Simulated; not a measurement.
# Bi4Cu6S4, a composed functional: a self-consistent calculation at fixed positions

Program: an electronic-structure code (development build), plane waves with its own PAW datasets. The cell is a known structure type with other elements put in, at an estimated volume. It was generated, and needn't be a real material.

## Input

Lengths are in Å, energies in eV and positions fractional. Keys for the starting density, mixing and convergence are left out.

```yaml
crystal:
  lattice:
    - [-4.163565, 4.163565, 4.163565]
    - [4.163565, -4.163565, 4.163565]
    - [4.163565, 4.163565, -4.163565]
  atoms:
    - { symbol: Bi, position: [0.5, 0.0, 0.4864] }
    - { symbol: Bi, position: [0.0136, 0.0136, 0.0136] }
    - { symbol: Bi, position: [0.0, 0.4864, 0.5] }
    - { symbol: Bi, position: [0.4864, 0.5, 0.0] }
    - { symbol: Cu, position: [0.25, 0.5367, 0.2867] }
    - { symbol: Cu, position: [0.75, 0.9633, 0.2133] }
    - { symbol: Cu, position: [0.2867, 0.25, 0.5367] }
    - { symbol: Cu, position: [0.2133, 0.75, 0.9633] }
    - { symbol: Cu, position: [0.5367, 0.2867, 0.25] }
    - { symbol: Cu, position: [0.9633, 0.2133, 0.75] }
    - { symbol: S, position: [0.9484, 0.5, 0.0] }
    - { symbol: S, position: [0.0, 0.9484, 0.5] }
    - { symbol: S, position: [0.5516, 0.5516, 0.5516] }
    - { symbol: S, position: [0.5, 0.0, 0.9484] }
kpoints:
  mp_grid: { grid: [3, 3, 3], shift: [0.0, 0.0, 0.0] }
magnetization:
  spin_polarized: false
scf:
  occupations: { method: fermi_dirac }
  lower_state_search: "off"
hamiltonian:
  pseudopotentials: { kind: paw }
  xc: { exchange: r2scan, correlation: pbesol }
basis:
  ecutwfc: 500
```

## Result

- Free energy: -93152.3063 eV per cell, -6653.7362 eV per atom (its zero depends on the PAW datasets)
- Energy extrapolated to zero smearing: -93152.1513 eV per cell
- Valence electrons: 198
- k-points at the start of the run: 4
- Spin: not polarised

Electrons near each atom are the smooth valence density's integral over a sphere (radii in Å: Bi 1.40, Cu 1.40, S 1.32). The spheres may overlap, only waves up to 11 Å⁻¹ are summed, and the values aren't ionic charges.

| Atom | Electrons |
|---|---|
| Bi 1 | 12.74 |
| Bi 2 | 12.74 |
| Bi 3 | 12.74 |
| Bi 4 | 12.74 |
| Cu 5 | 18.63 |
| Cu 6 | 18.63 |
| Cu 7 | 18.63 |
| Cu 8 | 18.63 |
| Cu 9 | 18.63 |
| Cu 10 | 18.63 |
| S 11 | 5.32 |
| S 12 | 5.32 |
| S 13 | 5.32 |
| S 14 | 5.32 |

Long-wave Fourier components of the smooth valence density, as its integral over the cell times exp(-iG·r), in electrons:

| h k l | d, Å | Re | Im |
|---|---|---|---|
| 0 0 1 | 5.888 | 0.00 | -25.1 |
| 0 1 0 | 5.888 | 0.00 | -25.1 |
| 0 1 -1 | 5.888 | 0.00 | 25.1 |
| 1 0 0 | 5.888 | 0.00 | -25.1 |
| 1 0 -1 | 5.888 | 0.00 | -25.1 |
| 1 -1 0 | 5.888 | 0.00 | 25.1 |
| 1 1 -1 | 4.164 | -2.80 | 0.00 |
| 1 -1 1 | 4.164 | -2.80 | 0.00 |
| 1 -1 -1 | 4.164 | -2.80 | 0.00 |
| 0 1 1 | 3.400 | 12.9 | 33.4 |
| 0 1 -2 | 3.400 | 12.9 | 33.4 |
| 0 2 -1 | 3.400 | -12.9 | 33.4 |
| 1 0 1 | 3.400 | 12.9 | 33.4 |
| 1 0 -2 | 3.400 | -12.9 | -33.4 |

This state isn't known to be the ground state.
